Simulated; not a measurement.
# YB2Ru3F6NSn, r2SCAN: a self-consistent calculation at fixed positions

Program: an electronic-structure code (development build), plane waves with its own PAW datasets. The cell is a stack of two films. It was generated, and needn't be a real material.

## Input

Lengths are in Å, energies in eV and positions fractional. Keys for the starting density, mixing and convergence are left out.

```yaml
crystal:
  lattice:
    - [5.778271, 0.032223, -0.073739]
    - [-1.14733, 5.112871, 0.16354]
    - [-0.083462, 0.195454, 6.369147]
  atoms:
    - { symbol: "Y", position: [0.293664, 0.077019, 0.072101] }
    - { symbol: B, position: [0.52899, 0.685203, 0.189732] }
    - { symbol: B, position: [0.760299, 0.307318, 0.324342] }
    - { symbol: Ru, position: [0.802, 0.075214, 0.054631] }
    - { symbol: Ru, position: [0.785568, 0.570982, 0.044525] }
    - { symbol: Ru, position: [0.133782, 0.504376, 0.271517] }
    - { symbol: F, position: [0.190912, 0.736178, 0.515818] }
    - { symbol: F, position: [0.032539, 0.145056, 0.718747] }
    - { symbol: F, position: [0.926232, 0.636622, 0.837846] }
    - { symbol: F, position: [0.547601, 0.947532, 0.685141] }
    - { symbol: F, position: [0.719347, 0.534187, 0.478588] }
    - { symbol: F, position: [0.378541, 0.536053, 0.895812] }
    - { symbol: "N", position: [0.374235, 0.33522, 0.603794] }
    - { symbol: Sn, position: [0.87273, 0.84737, 0.595461] }
kpoints:
  mp_grid: { grid: [3, 4, 3], shift: [0.5, 0.5, 0.5] }
magnetization:
  spin_polarized: false
scf:
  occupations: { method: fermi_dirac, width: 0.0116 }
  lower_state_search: "off"
hamiltonian:
  pseudopotentials: { kind: paw }
  xc: r2scan
basis:
  ecutwfc: 500
```

## Result

- Free energy: -33107.9593 eV per cell, -2364.8542 eV per atom (its zero depends on the PAW datasets)
- Energy extrapolated to zero smearing: -33107.9566 eV per cell
- Valence electrons: 126
- k-points at the start of the run: 18
- Spin: not polarised

Electrons near each atom are the smooth valence density's integral over a sphere (radii in Å: Y 1.40, B 1.15, Ru 1.40, F 0.96, N 1.02, Sn 1.40). The spheres may overlap, only waves up to 11 Å⁻¹ are summed, and the values aren't ionic charges.

| Atom | Electrons |
|---|---|
| Y 1 | 8.73 |
| B 2 | 2.68 |
| B 3 | 2.79 |
| Ru 4 | 15.15 |
| Ru 5 | 17.02 |
| Ru 6 | 15.17 |
| F 7 | 6.74 |
| F 8 | 6.79 |
| F 9 | 7.28 |
| F 10 | 6.66 |
| F 11 | 6.84 |
| F 12 | 6.63 |
| N 13 | 4.18 |
| Sn 14 | 12.96 |

Long-wave Fourier components of the smooth valence density, as its integral over the cell times exp(-iG·r), in electrons:

| h k l | d, Å | Re | Im |
|---|---|---|---|
| 0 0 1 | 6.359 | 10.9 | 0.31 |
| 1 0 0 | 5.645 | 19.1 | 14.9 |
| 0 1 0 | 5.112 | -11.0 | 12.6 |
| 1 -1 0 | 4.268 | 5.09 | 0.49 |
| 1 0 -1 | 4.248 | 2.30 | 13.3 |
| 1 0 1 | 4.196 | -5.12 | 7.56 |
| 0 1 1 | 4.106 | -6.06 | 5.15 |
| 0 1 -1 | 3.873 | 6.03 | -23.3 |
| 1 -1 -1 | 3.645 | -2.69 | -12.8 |
| 1 -1 1 | 3.450 | 2.35 | 15.9 |
| 1 1 0 | 3.442 | -9.29 | 9.85 |
| 0 0 2 | 3.180 | 12.7 | -20.7 |
| 1 1 1 | 3.070 | -3.74 | -6.49 |
| 1 1 -1 | 2.987 | -0.14 | -8.04 |

This state isn't known to be the ground state.
